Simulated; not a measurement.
# NiIn8Ce2, a composed functional: a self-consistent calculation at fixed positions

Program: an electronic-structure code (development build), plane waves with its own PAW datasets. The cell is a crystal's, with a point defect. It was generated, and needn't be a real material.

## Input

Lengths are in Å, energies in eV and positions fractional. Keys for the starting density, mixing and convergence are left out.

```yaml
crystal:
  lattice:
    - [4.713768, 0.020707, -0.019746]
    - [0.020707, 4.646162, 0.021314]
    - [-0.052137, 0.056276, 12.519912]
  atoms:
    - { symbol: Ni, position: [0.030597, 0.494829, 0.499025] }
    - { symbol: In, position: [0.500744, 0.005617, 0.498173] }
    - { symbol: In, position: [0.50013, 0.501955, 0.29391] }
    - { symbol: In, position: [0.507116, 0.51999, 0.70142] }
    - { symbol: In, position: [0.993073, 0.999025, 0.999651] }
    - { symbol: Ce, position: [0.014665, 0.003015, 0.312663] }
    - { symbol: Ce, position: [0.97861, 0.985777, 0.693941] }
    - { symbol: In, position: [0.0043, 0.485956, 0.116215] }
    - { symbol: In, position: [0.502974, 0.010481, 0.122714] }
    - { symbol: In, position: [0.978679, 0.484751, 0.88283] }
    - { symbol: In, position: [0.49457, 0.008923, 0.87774] }
kpoints:
  mp_grid: { grid: [4, 4, 2], shift: [0.0, 0.5, 0.5] }
magnetization:
  spin_polarized: false
scf:
  occupations: { method: fermi_dirac }
  lower_state_search: standard
hamiltonian:
  pseudopotentials: { kind: paw }
  xc: { exchange: r2scan, correlation: pbesol }
basis:
  ecutwfc: 500
```

## Result

- Free energy: -64015.6517 eV per cell, -5819.6047 eV per atom (its zero depends on the PAW datasets)
- Energy extrapolated to zero smearing: -64015.4027 eV per cell
- Valence electrons: 146
- k-points at the start of the run: 16
- Spin: not polarised

Electrons near each atom are the smooth valence density's integral over a sphere (radii in Å: Ni 1.38, In 1.40, Ce 1.40). The spheres may overlap, only waves up to 11 Å⁻¹ are summed, and the values aren't ionic charges.

| Atom | Electrons |
|---|---|
| Ni 1 | 17.12 |
| In 2 | 11.38 |
| In 3 | 11.45 |
| In 4 | 11.46 |
| In 5 | 11.82 |
| Ce 6 | 9.29 |
| Ce 7 | 9.30 |
| In 8 | 11.60 |
| In 9 | 11.56 |
| In 10 | 11.61 |
| In 11 | 11.57 |

Long-wave Fourier components of the smooth valence density, as the integral over the cell of the density times exp(-iG·r), in electrons:

| h k l | d, Å | Re | Im |
|---|---|---|---|
| 0 0 1 | 12.519 | 3.45 | -0.13 |
| 0 0 2 | 6.260 | 9.76 | 0.56 |
| 1 0 0 | 4.713 | 10.7 | -0.84 |
| 0 1 0 | 4.646 | -0.43 | -1.95 |
| 1 0 -1 | 4.423 | 7.74 | 3.60 |
| 1 0 1 | 4.399 | 2.29 | 4.04 |
| 0 1 1 | 4.369 | 13.7 | -1.65 |
| 0 1 -1 | 4.343 | 17.4 | -2.03 |
| 0 0 3 | 4.173 | -12.4 | -0.77 |
| 1 0 -2 | 3.781 | 21.7 | -3.72 |
| 1 0 2 | 3.750 | 22.2 | -2.12 |
| 0 1 2 | 3.747 | 8.59 | -1.45 |
| 0 1 -2 | 3.714 | 6.51 | -3.16 |
| 1 1 0 | 3.324 | -20.2 | 0.58 |

This state isn't known to be the ground state. Spin polarisation was switched off, and a magnetic state may lie much lower.
